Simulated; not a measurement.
# O8Re2BiTl, a composed functional: a self-consistent calculation at fixed positions

Program: an electronic-structure code (development build), plane waves with its own PAW datasets. The cell is a crystal's, with a point defect. It was generated, and needn't be a real material.

## Input

Lengths are in Å, energies in eV and positions fractional. Keys for the starting density, mixing and convergence are left out.

```yaml
crystal:
  lattice:
    - [3.889507, 0.017385, -0.005877]
    - [1.910984, -7.48459, -0.011644]
    - [0.008472, -0.006461, -5.553434]
  atoms:
    - { symbol: O, position: [0.225411, 0.606485, 0.517701] }
    - { symbol: O, position: [0.801232, 0.382641, 0.997802] }
    - { symbol: O, position: [0.818072, 0.387651, 0.458677] }
    - { symbol: O, position: [0.183491, 0.618285, 0.988509] }
    - { symbol: Re, position: [0.070672, 0.833088, 0.709196] }
    - { symbol: Re, position: [0.944809, 0.157767, 0.258776] }
    - { symbol: Bi, position: [0.338429, 0.359352, 0.717445] }
    - { symbol: Tl, position: [0.692381, 0.628818, 0.250855] }
    - { symbol: O, position: [0.59547, 0.803965, 0.755103] }
    - { symbol: O, position: [0.428438, 0.158704, 0.228244] }
    - { symbol: O, position: [0.007415, 0.014066, 0.000554] }
    - { symbol: O, position: [0.997854, 0.98723, 0.470505] }
kpoints:
  mp_grid: { grid: [5, 3, 3], shift: [0.0, 0.0, 0.5] }
magnetization:
  spin_polarized: false
scf:
  occupations: { method: fermi_dirac, width: 0.1028 }
  lower_state_search: "off"
hamiltonian:
  pseudopotentials: { kind: paw }
  xc: { exchange: r2scan, correlation: pbesol }
basis:
  ecutwfc: 500
```

## Result

- Free energy: -50238.9748 eV per cell, -4186.5812 eV per atom (its zero depends on the PAW datasets)
- Energy extrapolated to zero smearing: -50238.9166 eV per cell
- Valence electrons: 106
- k-points at the start of the run: 23
- Spin: not polarised

Electrons near each atom are the smooth valence density's integral over a sphere (radii in Å: O 0.95, Re 1.40, Bi 1.40, Tl 1.40). The spheres may overlap, only waves up to 11 Å⁻¹ are summed, and the values aren't ionic charges.

| Atom | Electrons |
|---|---|
| O 1 | 5.73 |
| O 2 | 5.65 |
| O 3 | 5.76 |
| O 4 | 5.58 |
| Re 5 | 14.26 |
| Re 6 | 14.78 |
| Bi 7 | 12.55 |
| Tl 8 | 11.15 |
| O 9 | 5.73 |
| O 10 | 5.79 |
| O 11 | 5.78 |
| O 12 | 6.06 |

Long-wave Fourier components of the smooth valence density, as its integral over the cell times exp(-iG·r), in electrons:

| h k l | d, Å | Re | Im |
|---|---|---|---|
| 0 1 0 | 7.493 | -3.40 | -1.03 |
| 0 0 1 | 5.553 | -4.72 | -0.47 |
| 0 1 1 | 4.467 | -13.7 | -4.19 |
| 0 1 -1 | 4.457 | 14.6 | 1.12 |
| 1 0 0 | 3.773 | 17.8 | -0.80 |
| 1 1 0 | 3.756 | 18.1 | 0.22 |
| 0 2 0 | 3.747 | -4.37 | -0.93 |
| 1 0 1 | 3.124 | 15.7 | -0.66 |
| 1 0 -1 | 3.117 | -18.2 | 5.30 |
| 1 1 1 | 3.117 | -22.4 | -2.93 |
| 0 2 1 | 3.109 | -34.0 | -9.45 |
| 1 1 -1 | 3.106 | 17.9 | -2.71 |
| 0 2 -1 | 3.103 | 34.8 | -0.29 |
| 1 -1 0 | 3.082 | 11.0 | -1.49 |

This state isn't known to be the ground state.
